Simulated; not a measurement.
# EuCl2, PBE +U: a self-consistent calculation at fixed positions

Program: an electronic-structure code (development build), plane waves with its own PAW datasets. The cell is a known structure type with other elements put in, at an estimated volume. It was generated, and needn't be a real material.

## Input

Lengths are in Å, energies in eV and positions fractional. Keys for the starting density, mixing and convergence are left out.

```yaml
crystal:
  lattice:
    - [0.0, 3.45489486, 3.45489486]
    - [3.45489486, 0.0, 3.45489486]
    - [3.45489486, 3.45489486, 0.0]
  atoms:
    - { symbol: Eu, position: [0.0, 0.0, 0.0], spin: 7.0 }
    - { symbol: Cl, position: [0.25, 0.25, 0.25] }
    - { symbol: Cl, position: [0.75, 0.75, 0.75] }
kpoints:
  mp_grid: { grid: [5, 5, 5], shift: [0.0, 0.0, 0.0] }
magnetization:
  spin_polarized: true
scf:
  occupations: { method: gaussian, width: 0.0162 }
hamiltonian:
  pseudopotentials: { kind: paw }
  xc: pbe
  hubbard:
    projectors: all-electron-ortho-atomic
    sites: [{ species: Eu, l: f, u_eff: 6.3 }]
basis:
  ecutwfc: 420
```

## Result

- Free energy: -10932.5108 eV per cell, -3644.1703 eV per atom (its zero depends on the PAW datasets)
- Energy extrapolated to zero smearing: -10932.5108 eV per cell
- Valence electrons: 31
- k-points at the start of the run: 10
- Spin: collinear
- Total spin moment of the cell: about 7.0 μB

Electrons near each atom are the smooth valence density's integral over a sphere (radii in Å: Eu 1.40, Cl 1.28). The spheres may overlap, only waves up to 11 Å⁻¹ are summed, and the values aren't ionic charges. The spin moments are the program's own, from other spheres that don't overlap.

| Atom | Electrons | Spin moment, μB |
|---|---|---|
| Eu 1 | 14.80 | 6.90 |
| Cl 2 | 6.27 | -0.02 |
| Cl 3 | 6.27 | -0.02 |

Eigenvalues of the Hubbard occupation matrices (spin up; spin down):

- Eu 1 4f: 1.00 1.00 1.00 1.00 1.00 1.00 1.00; 0.00 0.00 0.00 0.00 0.00 0.00 0.00

Long-wave Fourier components of the smooth valence density, as the integral over the cell of the density times exp(-iG·r), in electrons:

| h k l | d, Å | Re | Im |
|---|---|---|---|
| 0 0 1 | 3.989 | 12.0 | 0.00 |
| 0 1 0 | 3.989 | 12.0 | 0.00 |
| 1 0 0 | 3.989 | 12.0 | 0.00 |
| 1 1 1 | 3.989 | 12.0 | 0.00 |
| 0 1 1 | 3.455 | 2.45 | 0.00 |
| 1 0 1 | 3.455 | 2.45 | 0.00 |
| 1 1 0 | 3.455 | 2.45 | 0.00 |
| 0 1 -1 | 2.443 | 13.0 | 0.00 |
| 1 0 -1 | 2.443 | 13.0 | 0.00 |
| 1 1 2 | 2.443 | 13.0 | 0.00 |
| 1 2 1 | 2.443 | 13.0 | 0.00 |
| 1 -1 0 | 2.443 | 13.0 | 0.00 |
| 2 1 1 | 2.443 | 13.0 | 0.00 |
| 0 1 2 | 2.083 | 6.50 | 0.00 |

This state isn't known to be the ground state.
